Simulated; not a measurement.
# Cs2InNaF5, PBE: a self-consistent calculation at fixed positions

Program: an electronic-structure code (development build), plane waves with its own PAW datasets. The cell is a crystal's, with a point defect. It was generated, and needn't be a real material.

## Input

Lengths are in Å, energies in eV and positions fractional. Keys for the starting density, mixing and convergence are left out.

```yaml
crystal:
  lattice:
    - [0.00933, 4.489884, 4.389383]
    - [4.656923, 0.073772, 4.324942]
    - [4.662638, 4.431158, 0.068056]
  atoms:
    - { symbol: Cs, position: [0.286883, 0.224762, 0.292044] }
    - { symbol: Cs, position: [0.763806, 0.745417, 0.791764] }
    - { symbol: In, position: [0.97184, 0.955686, 0.017904] }
    - { symbol: Na, position: [0.507157, 0.511205, 0.493762] }
    - { symbol: F, position: [0.800357, 0.199288, 0.226248] }
    - { symbol: F, position: [0.229751, 0.784126, 0.184393] }
    - { symbol: F, position: [0.760985, 0.163926, 0.837221] }
    - { symbol: F, position: [0.192754, 0.256756, 0.797298] }
    - { symbol: F, position: [0.794189, 0.783322, 0.197961] }
kpoints:
  mp_grid: { grid: [4, 4, 4], shift: [0.5, 0.0, 0.0] }
magnetization:
  spin_polarized: false
scf:
  occupations: { method: fermi_dirac }
  lower_state_search: "off"
hamiltonian:
  pseudopotentials: { kind: paw }
  xc: pbe
basis:
  ecutwfc: 420
```

## Result

- Free energy: -22466.7376 eV per cell, -2496.3042 eV per atom (its zero depends on the PAW datasets)
- Energy extrapolated to zero smearing: -22466.7060 eV per cell
- Valence electrons: 75
- k-points at the start of the run: 32
- Spin: not polarised

Electrons near each atom are the smooth valence density's integral over a sphere (radii in Å: Cs 1.40, In 1.40, Na 1.40, F 0.96). The spheres may overlap, only waves up to 11 Å⁻¹ are summed, and the values aren't ionic charges.

| Atom | Electrons |
|---|---|
| Cs 1 | 6.70 |
| Cs 2 | 6.72 |
| In 3 | 14.23 |
| Na 4 | 8.19 |
| F 5 | 6.71 |
| F 6 | 6.75 |
| F 7 | 6.88 |
| F 8 | 6.67 |
| F 9 | 7.19 |

Long-wave Fourier components of the smooth valence density, as its integral over the cell times exp(-iG·r), in electrons:

| h k l | d, Å | Re | Im |
|---|---|---|---|
| 1 1 1 | 5.212 | 6.82 | -2.36 |
| 1 0 0 | 5.198 | 8.99 | 8.50 |
| 0 0 1 | 5.101 | 13.5 | -8.07 |
| 0 1 0 | 5.092 | 10.8 | -2.18 |
| 0 1 1 | 4.655 | 25.9 | 0.19 |
| 1 0 1 | 4.422 | 16.1 | 4.87 |
| 1 1 0 | 4.322 | 12.6 | 7.27 |
| 1 1 2 | 3.211 | 16.9 | -4.99 |
| 1 -1 0 | 3.201 | 17.4 | 4.27 |
| 1 2 1 | 3.168 | 14.1 | 4.85 |
| 1 0 -1 | 3.166 | 17.0 | 5.60 |
| 2 1 1 | 3.139 | 3.79 | -2.34 |
| 0 1 -1 | 3.045 | 7.69 | 5.03 |
| 1 2 2 | 2.785 | -1.51 | 9.32 |

This state isn't known to be the ground state.
